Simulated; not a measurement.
# O6Sr2Te2, PBE: a self-consistent calculation at fixed positions

Program: an electronic-structure code (development build), plane waves with its own PAW datasets. The cell is a known structure type with other elements put in, then strained and with its atoms displaced. It was generated, and needn't be a real material.

## Input

Lengths are in Å, energies in eV and positions fractional. Keys for the starting density, mixing and convergence are left out.

```yaml
crystal:
  lattice:
    - [4.484812, -0.025002, 0.022814]
    - [-0.032072, 5.69758, -0.037226]
    - [-1.908037, -0.031864, 6.541785]
  atoms:
    - { symbol: O, position: [0.168807, 0.025764, 0.318302] }
    - { symbol: O, position: [0.808108, 0.533084, 0.679823] }
    - { symbol: O, position: [0.815843, 0.958701, 0.672467] }
    - { symbol: O, position: [0.196358, 0.464783, 0.324901] }
    - { symbol: O, position: [0.642059, 0.237169, 0.10745] }
    - { symbol: O, position: [0.331785, 0.743954, 0.900123] }
    - { symbol: Sr, position: [0.335944, 0.244711, 0.677783] }
    - { symbol: Sr, position: [0.649454, 0.762946, 0.302307] }
    - { symbol: Te, position: [0.081271, 0.250126, 0.159007] }
    - { symbol: Te, position: [0.932493, 0.71405, 0.863761] }
kpoints:
  mp_grid: { grid: [4, 3, 3], shift: [0.5, 0.0, 0.0] }
magnetization:
  spin_polarized: false
scf:
  occupations: { method: fermi_dirac, width: 0.01 }
  lower_state_search: "off"
hamiltonian:
  pseudopotentials: { kind: paw }
  xc: pbe
basis:
  ecutwfc: 420
```

## Result

- Free energy: -24452.0185 eV per cell, -2445.2019 eV per atom (its zero depends on the PAW datasets)
- Energy extrapolated to zero smearing: -24452.0185 eV per cell
- Valence electrons: 88
- k-points at the start of the run: 18
- Spin: not polarised

Electrons near each atom are the smooth valence density's integral over a sphere (radii in Å: O 0.95, Sr 1.40, Te 1.40). The spheres may overlap, only waves up to 11 Å⁻¹ are summed, and the values aren't ionic charges.

| Atom | Electrons |
|---|---|
| O 1 | 5.96 |
| O 2 | 6.07 |
| O 3 | 5.72 |
| O 4 | 5.99 |
| O 5 | 5.69 |
| O 6 | 5.83 |
| Sr 7 | 7.95 |
| Sr 8 | 7.96 |
| Te 9 | 16.18 |
| Te 10 | 16.12 |

Long-wave Fourier components of the smooth valence density, as its integral over the cell times exp(-iG·r), in electrons:

| h k l | d, Å | Re | Im |
|---|---|---|---|
| 0 0 1 | 6.551 | 9.46 | -1.81 |
| 0 1 0 | 5.697 | -1.79 | 0.12 |
| 0 1 -1 | 4.327 | 15.1 | 4.73 |
| 1 0 0 | 4.311 | 16.2 | -1.47 |
| 0 1 1 | 4.271 | -18.8 | -1.11 |
| 1 0 -1 | 4.166 | 17.4 | -0.24 |
| 1 -1 0 | 3.462 | 12.3 | -0.63 |
| 1 1 0 | 3.414 | -15.3 | 0.41 |
| 1 -1 -1 | 3.372 | -27.0 | 0.64 |
| 1 1 -1 | 3.354 | 20.0 | 1.50 |
| 0 0 2 | 3.276 | -21.5 | -0.49 |
| 1 0 1 | 3.218 | -5.16 | 0.26 |
| 1 0 -2 | 3.042 | -13.6 | -1.55 |
| 0 1 -2 | 2.856 | 28.1 | 4.65 |

This state isn't known to be the ground state.
